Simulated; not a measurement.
# F12As2Ba, r2SCAN: a self-consistent calculation at fixed positions

Program: an electronic-structure code (development build), plane waves with its own PAW datasets. The cell is a slab in vacuum. It was generated, and needn't be a real material.

## Input

Lengths are in Å, energies in eV and positions fractional. Keys for the starting density, mixing and convergence are left out.

```yaml
crystal:
  lattice:
    - [4.891461, 0.0, 0.0]
    - [-1.222886, -8.361686, 0.0]
    - [0.0, 0.0, 20.84874315]
  atoms:
    - { symbol: F, position: [0.904657, 0.338297, 0.59230156] }
    - { symbol: As, position: [0.560429, 0.242521, 0.5307366] }
    - { symbol: As, position: [0.486708, 0.835388, 0.46237486] }
    - { symbol: F, position: [0.190321, 0.753799, 0.40936811] }
    - { symbol: F, position: [0.367649, 0.350482, 0.58914332] }
    - { symbol: F, position: [0.243412, 0.916845, 0.51243995] }
    - { symbol: F, position: [0.425117, 0.6556, 0.50905839] }
    - { symbol: F, position: [0.68573, 0.740107, 0.41315042] }
    - { symbol: F, position: [0.826178, 0.19011, 0.48082324] }
    - { symbol: F, position: [0.372079, 0.193624, 0.48025363] }
    - { symbol: F, position: [0.543755, 0.005901, 0.40769844] }
    - { symbol: F, position: [0.518443, 0.105733, 0.57389111] }
    - { symbol: F, position: [0.729632, 0.912963, 0.51339562] }
    - { symbol: Ba, position: [0.030326, 0.999072, 0.41639738] }
    - { symbol: F, position: [0.67334, 0.442779, 0.48873476] }
kpoints:
  mp_grid: { grid: [4, 2, 1], shift: [0.5, 0.5, 0.0] }
magnetization:
  spin_polarized: false
scf:
  occupations: { method: fermi_dirac }
  lower_state_search: "off"
hamiltonian:
  pseudopotentials: { kind: paw }
  xc: r2scan
efield:
  axis: 3
  dipole_correction: true
  amplitude: -0.24
basis:
  ecutwfc: 500
```

## Result

- Free energy: -25404.5534 eV per cell, -1693.6369 eV per atom (its zero depends on the PAW datasets)
- Energy extrapolated to zero smearing: -25404.5122 eV per cell
- Valence electrons: 124
- k-points at the start of the run: 4
- Spin: not polarised

Electrons near each atom are the smooth valence density's integral over a sphere (radii in Å: F 0.96, As 1.40, Ba 1.40). The spheres may overlap, only waves up to 11 Å⁻¹ are summed, and the values aren't ionic charges.

| Atom | Electrons |
|---|---|
| F 1 | 6.59 |
| As 2 | 19.38 |
| As 3 | 17.06 |
| F 4 | 6.77 |
| F 5 | 6.68 |
| F 6 | 6.78 |
| F 7 | 6.71 |
| F 8 | 6.83 |
| F 9 | 6.85 |
| F 10 | 7.28 |
| F 11 | 6.83 |
| F 12 | 7.15 |
| F 13 | 6.85 |
| Ba 14 | 7.57 |
| F 15 | 6.70 |

Long-wave Fourier components of the smooth valence density, as the integral over the cell of the density times exp(-iG·r), in electrons:

| h k l | d, Å | Re | Im |
|---|---|---|---|
| 0 0 1 | 20.849 | -115 | -6.31 |
| 0 0 2 | 10.424 | 89.5 | 10.4 |
| 0 1 0 | 8.362 | 26.0 | -6.60 |
| 0 1 1 | 7.761 | -6.13 | -3.88 |
| 0 1 -1 | 7.761 | -41.9 | 16.6 |
| 0 0 3 | 6.950 | -56.9 | -11.0 |
| 0 1 2 | 6.523 | -11.7 | 11.1 |
| 0 1 -2 | 6.523 | 49.0 | -22.4 |
| 0 1 3 | 5.345 | 22.3 | -12.7 |
| 0 1 -3 | 5.345 | -45.6 | 22.0 |
| 0 0 4 | 5.212 | 26.3 | 8.56 |
| 1 0 0 | 4.840 | -39.5 | 7.55 |
| 1 0 1 | 4.715 | 38.0 | -8.46 |
| 1 0 -1 | 4.715 | 38.1 | -6.41 |

This state isn't known to be the ground state.
